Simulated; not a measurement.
# Se8Co2Sc4, PBE: a self-consistent calculation at fixed positions

Program: an electronic-structure code (development build), plane waves with its own PAW datasets. The cell is a slab in vacuum. It was generated, and needn't be a real material.

## Input

Lengths are in Å, energies in eV and positions fractional. Keys for the starting density, mixing and convergence are left out.

```yaml
crystal:
  lattice:
    - [7.86627, 0.0, 0.0]
    - [-3.890211, -6.925914, 0.0]
    - [0.0, 0.0, 15.995831]
  atoms:
    - { symbol: Se, position: [0.463157, 0.48128, 0.115971] }
    - { symbol: Se, position: [0.015339, 0.006636, 0.124382] }
    - { symbol: Se, position: [0.482433, 0.956143, 0.125667] }
    - { symbol: Se, position: [0.336394, 0.149304, 0.326596] }
    - { symbol: Se, position: [0.354901, 0.663841, 0.319361] }
    - { symbol: Se, position: [0.853661, 0.169543, 0.31997] }
    - { symbol: Se, position: [0.030447, 0.465864, 0.123575] }
    - { symbol: Se, position: [0.858759, 0.663787, 0.315728] }
    - { symbol: Co, position: [0.687919, 0.332354, 0.36971] }
    - { symbol: Co, position: [0.702208, 0.306397, 0.076961] }
    - { symbol: Sc, position: [0.183711, 0.827231, 0.231037] }
    - { symbol: Sc, position: [0.350348, 0.664323, 0.033963] }
    - { symbol: Sc, position: [0.207133, 0.335008, 0.223627] }
    - { symbol: Sc, position: [0.698967, 0.802923, 0.221735] }
kpoints:
  mp_grid: { grid: [3, 3, 1], shift: [0.5, 0.0, 0.0] }
magnetization:
  spin_polarized: false
scf:
  occupations: { method: fermi_dirac }
  lower_state_search: "off"
hamiltonian:
  pseudopotentials: { kind: paw }
  xc: pbe
basis:
  ecutwfc: 420
```

## Result

- Free energy: -62556.5596 eV per cell, -4468.3257 eV per atom (its zero depends on the PAW datasets)
- Energy extrapolated to zero smearing: -62556.1788 eV per cell
- Valence electrons: 206
- k-points at the start of the run: 5
- Spin: not polarised

Electrons near each atom are the smooth valence density's integral over a sphere (radii in Å: Se 1.40, Co 1.39, Sc 1.40). The spheres may overlap, only waves up to 11 Å⁻¹ are summed, and the values aren't ionic charges.

| Atom | Electrons |
|---|---|
| Se 1 | 15.18 |
| Se 2 | 14.98 |
| Se 3 | 15.10 |
| Se 4 | 14.94 |
| Se 5 | 14.97 |
| Se 6 | 14.87 |
| Se 7 | 15.08 |
| Se 8 | 15.05 |
| Co 9 | 16.17 |
| Co 10 | 16.06 |
| Sc 11 | 9.48 |
| Sc 12 | 9.64 |
| Sc 13 | 9.57 |
| Sc 14 | 9.42 |

Long-wave Fourier components of the smooth valence density, as its integral over the cell times exp(-iG·r), in electrons:

| h k l | d, Å | Re | Im |
|---|---|---|---|
| 0 0 1 | 15.996 | 36.9 | -155 |
| 0 0 2 | 7.998 | -47.3 | -24.2 |
| 0 1 0 | 6.926 | -14.8 | -12.3 |
| 1 0 0 | 6.858 | -10.9 | 2.89 |
| 1 -1 0 | 6.822 | -16.9 | 0.64 |
| 0 1 1 | 6.356 | -11.4 | 10.2 |
| 0 1 -1 | 6.356 | 0.77 | -1.18 |
| 1 0 1 | 6.303 | -5.11 | -7.83 |
| 1 0 -1 | 6.303 | -5.53 | -12.3 |
| 1 -1 1 | 6.275 | -4.92 | 22.0 |
| 1 -1 -1 | 6.275 | -4.20 | 10.0 |
| 0 0 3 | 5.332 | 25.5 | -34.8 |
| 0 1 2 | 5.236 | -3.88 | -11.0 |
| 0 1 -2 | 5.236 | -16.3 | -9.88 |

This state isn't known to be the ground state.
